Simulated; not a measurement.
# K4O4Au4, r2SCAN: a self-consistent calculation at fixed positions

Program: an electronic-structure code (development build), plane waves with its own PAW datasets. The cell is a known structure type with other elements put in, at an estimated volume. It was generated, and needn't be a real material.

## Input

Lengths are in Å, energies in eV and positions fractional. Keys for the starting density, mixing and convergence are left out.

```yaml
crystal:
  lattice:
    - [0.0, 0.0, 5.430836]
    - [4.933633, -4.933633, 2.715418]
    - [4.933633, 4.933633, -2.715418]
  atoms:
    - { symbol: K, position: [0.7661, 0.178, 0.178] }
    - { symbol: K, position: [0.0559, 0.178, 0.822] }
    - { symbol: K, position: [0.7661, 0.822, 0.822] }
    - { symbol: K, position: [0.4119, 0.822, 0.178] }
    - { symbol: O, position: [0.2538, 0.2058, 0.2058] }
    - { symbol: O, position: [0.5404, 0.2058, 0.7942] }
    - { symbol: O, position: [0.2538, 0.7942, 0.7942] }
    - { symbol: O, position: [0.952, 0.7942, 0.2058] }
    - { symbol: Au, position: [0.398, 0.204, 0.5] }
    - { symbol: Au, position: [0.398, 0.5, 0.796] }
    - { symbol: Au, position: [0.102, 0.796, 0.5] }
    - { symbol: Au, position: [0.102, 0.5, 0.204] }
kpoints:
  mp_grid: { grid: [4, 3, 3], shift: [0.5, 0.0, 0.0] }
magnetization:
  spin_polarized: false
scf:
  occupations: { method: fermi_dirac }
  lower_state_search: "off"
hamiltonian:
  pseudopotentials: { kind: paw }
  xc: r2scan
basis:
  ecutwfc: 500
```

## Result

- Free energy: -61099.1848 eV per cell, -5091.5987 eV per atom (its zero depends on the PAW datasets)
- Energy extrapolated to zero smearing: -61099.1848 eV per cell
- Valence electrons: 136
- k-points at the start of the run: 12
- Spin: not polarised

Electrons near each atom are the smooth valence density's integral over a sphere (radii in Å: K 1.40, O 0.95, Au 1.40). The spheres may overlap, only waves up to 11 Å⁻¹ are summed, and the values aren't ionic charges.

| Atom | Electrons |
|---|---|
| K 1 | 7.87 |
| K 2 | 7.87 |
| K 3 | 7.87 |
| K 4 | 7.87 |
| O 5 | 5.65 |
| O 6 | 5.65 |
| O 7 | 5.65 |
| O 8 | 5.65 |
| Au 9 | 17.96 |
| Au 10 | 17.96 |
| Au 11 | 17.96 |
| Au 12 | 17.96 |

Long-wave Fourier components of the smooth valence density, as its integral over the cell times exp(-iG·r), in electrons:

| h k l | d, Å | Re | Im |
|---|---|---|---|
| 0 0 1 | 6.977 | -4.59 | 0.00 |
| 0 1 0 | 6.977 | -4.59 | 0.00 |
| 0 1 1 | 4.934 | -11.1 | 0.00 |
| 0 1 -1 | 4.934 | -11.1 | 0.00 |
| 1 0 0 | 4.758 | 1.63 | -37.3 |
| 1 0 -1 | 4.758 | 1.63 | 37.3 |
| 1 1 0 | 4.758 | 1.63 | 37.3 |
| 1 1 -1 | 4.758 | 1.63 | -37.3 |
| 0 0 2 | 3.489 | -26.2 | 0.00 |
| 0 2 0 | 3.489 | -26.2 | 0.00 |
| 1 0 1 | 3.425 | -0.09 | -7.84 |
| 1 0 -2 | 3.425 | -0.09 | 7.84 |
| 1 1 1 | 3.425 | -0.09 | 7.84 |
| 1 1 -2 | 3.425 | -0.09 | -7.84 |

This state isn't known to be the ground state.
